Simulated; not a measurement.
# Zn12Sc, r2SCAN: a self-consistent calculation at fixed positions

Program: an electronic-structure code (development build), plane waves with its own PAW datasets. The cell is strained, with displaced atoms. It was generated, and needn't be a real material.

## Input

Lengths are in Å, energies in eV and positions fractional. Keys for the starting density, mixing and convergence are left out.

```yaml
crystal:
  lattice:
    - [0.147573, -0.07752, 5.010718]
    - [4.442164, -4.440546, 2.698352]
    - [4.277856, 4.423811, -2.445296]
  atoms:
    - { symbol: Zn, position: [0.503691, 0.003281, 0.49447] }
    - { symbol: Zn, position: [0.492846, 0.509375, 0.002376] }
    - { symbol: Zn, position: [0.983064, 0.00142, 0.498383] }
    - { symbol: Zn, position: [0.98313, 0.514044, 0.994293] }
    - { symbol: Sc, position: [0.000232, 0.00564, 0.983062] }
    - { symbol: Zn, position: [0.013098, 0.375861, 0.366005] }
    - { symbol: Zn, position: [0.367524, 0.632343, 0.361646] }
    - { symbol: Zn, position: [0.017026, 0.631198, 0.630059] }
    - { symbol: Zn, position: [0.637453, 0.36477, 0.642373] }
    - { symbol: Zn, position: [0.509514, 0.785635, 0.769906] }
    - { symbol: Zn, position: [0.286534, 0.233159, 0.775141] }
    - { symbol: Zn, position: [0.49011, 0.213201, 0.219846] }
    - { symbol: Zn, position: [0.721589, 0.771121, 0.225872] }
kpoints:
  mp_grid: { grid: [4, 3, 3], shift: [0.5, 0.0, 0.0] }
magnetization:
  spin_polarized: false
scf:
  occupations: { method: fermi_dirac }
  lower_state_search: "off"
hamiltonian:
  pseudopotentials: { kind: paw }
  xc: r2scan
basis:
  ecutwfc: 500
```

## Result

- Free energy: -42049.9689 eV per cell, -3234.6130 eV per atom (its zero depends on the PAW datasets)
- Energy extrapolated to zero smearing: -42049.9093 eV per cell
- Valence electrons: 155
- k-points at the start of the run: 18
- Spin: not polarised

Electrons near each atom are the smooth valence density's integral over a sphere (radii in Å: Zn 1.40, Sc 1.40). The spheres may overlap, only waves up to 11 Å⁻¹ are summed, and the values aren't ionic charges.

| Atom | Electrons |
|---|---|
| Zn 1 | 11.67 |
| Zn 2 | 11.60 |
| Zn 3 | 11.59 |
| Zn 4 | 11.64 |
| Sc 5 | 9.34 |
| Zn 6 | 11.48 |
| Zn 7 | 11.39 |
| Zn 8 | 11.47 |
| Zn 9 | 11.44 |
| Zn 10 | 11.49 |
| Zn 11 | 11.51 |
| Zn 12 | 11.48 |
| Zn 13 | 11.56 |

Long-wave Fourier components of the smooth valence density, as its integral over the cell times exp(-iG·r), in electrons:

| h k l | d, Å | Re | Im |
|---|---|---|---|
| 0 1 0 | 6.192 | -12.7 | 1.13 |
| 0 0 1 | 6.177 | -12.4 | 0.84 |
| 1 1 0 | 4.452 | -11.1 | 3.02 |
| 1 1 -1 | 4.405 | -6.13 | -4.71 |
| 0 1 -1 | 4.392 | -14.2 | 0.13 |
| 0 1 1 | 4.354 | -11.6 | 0.64 |
| 1 0 0 | 4.291 | -9.25 | 0.30 |
| 1 0 -1 | 4.232 | -7.35 | -0.41 |
| 1 2 0 | 3.182 | 8.60 | 1.13 |
| 1 2 -1 | 3.172 | 2.69 | -2.03 |
| 1 1 1 | 3.134 | 5.85 | -0.18 |
| 0 2 0 | 3.096 | 5.94 | -3.17 |
| 0 0 2 | 3.088 | 3.06 | 1.60 |
| 1 1 -2 | 3.086 | 8.04 | 1.68 |

This state isn't known to be the ground state.
